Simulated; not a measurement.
# Pb2Ti2O6, r2SCAN: a self-consistent calculation at fixed positions

Program: an electronic-structure code (development build), plane waves with its own PAW datasets. The cell matches entry 2107523 of the Crystallography Open Database, at 0.984 times its volume per atom.

## Input

Lengths are in Å, energies in eV and positions fractional. Keys for the starting density, mixing and convergence are left out.

```yaml
crystal:
  lattice:
    - [3.89054991, 0.0, 0.0]
    - [0.0, 3.89054991, 0.0]
    - [0.0, 0.0, 8.20400082]
  atoms:
    - { symbol: Pb, position: [0.0, 0.0, 0.0] }
    - { symbol: Pb, position: [0.0, 0.0, 0.5] }
    - { symbol: Ti, position: [0.5, 0.5, 0.26735] }
    - { symbol: Ti, position: [0.5, 0.5, 0.76735] }
    - { symbol: O, position: [0.5, 0.5, 0.051] }
    - { symbol: O, position: [0.5, 0.5, 0.551] }
    - { symbol: O, position: [0.5, 0.0, 0.3025] }
    - { symbol: O, position: [0.5, 0.0, 0.8025] }
    - { symbol: O, position: [0.0, 0.5, 0.3025] }
    - { symbol: O, position: [0.0, 0.5, 0.8025] }
kpoints:
  mp_grid: { grid: [5, 5, 3], shift: [0.0, 0.0, 0.0] }
magnetization:
  spin_polarized: true
scf:
  occupations: { method: fermi_dirac }
hamiltonian:
  pseudopotentials: { kind: paw }
  xc: r2scan
basis:
  ecutwfc: 500
```

## Result

- Free energy: -32271.7451 eV per cell, -3227.1745 eV per atom (its zero depends on the PAW datasets)
- Energy extrapolated to zero smearing: -32271.7451 eV per cell
- Valence electrons: 88
- k-points at the start of the run: 12
- Spin: collinear, with every site's spin moment under 0.01 μB

Electrons near each atom are the smooth valence density's integral over a sphere (radii in Å: Pb 1.40, Ti 1.40, O 0.95). The spheres may overlap, only waves up to 11 Å⁻¹ are summed, and the values aren't ionic charges.

| Atom | Electrons |
|---|---|
| Pb 1 | 11.83 |
| Pb 2 | 11.83 |
| Ti 3 | 12.05 |
| Ti 4 | 12.05 |
| O 5 | 5.74 |
| O 6 | 5.74 |
| O 7 | 5.76 |
| O 8 | 5.76 |
| O 9 | 5.76 |
| O 10 | 5.76 |

Long-wave Fourier components of the smooth valence density, as its integral over the cell times exp(-iG·r), in electrons:

| h k l | d, Å | Re | Im |
|---|---|---|---|
| 0 0 2 | 4.102 | -6.02 | 10.2 |
| 0 1 0 | 3.890 | -8.66 | 0.00 |
| 1 0 0 | 3.890 | -8.66 | 0.00 |
| 0 1 2 | 2.823 | 20.4 | 2.23 |
| 0 1 -2 | 2.823 | 20.4 | -2.23 |
| 1 0 2 | 2.823 | 20.4 | 2.23 |
| 1 0 -2 | 2.823 | 20.4 | -2.23 |
| 1 1 0 | 2.751 | 18.3 | 0.00 |
| 1 -1 0 | 2.751 | 18.3 | 0.00 |
| 1 1 2 | 2.285 | 17.0 | -10.9 |
| 1 1 -2 | 2.285 | 17.0 | 10.9 |
| 1 -1 2 | 2.285 | 17.0 | -10.9 |
| 1 -1 -2 | 2.285 | 17.0 | 10.9 |
| 0 0 4 | 2.051 | 22.8 | -22.6 |

This state isn't known to be the ground state.
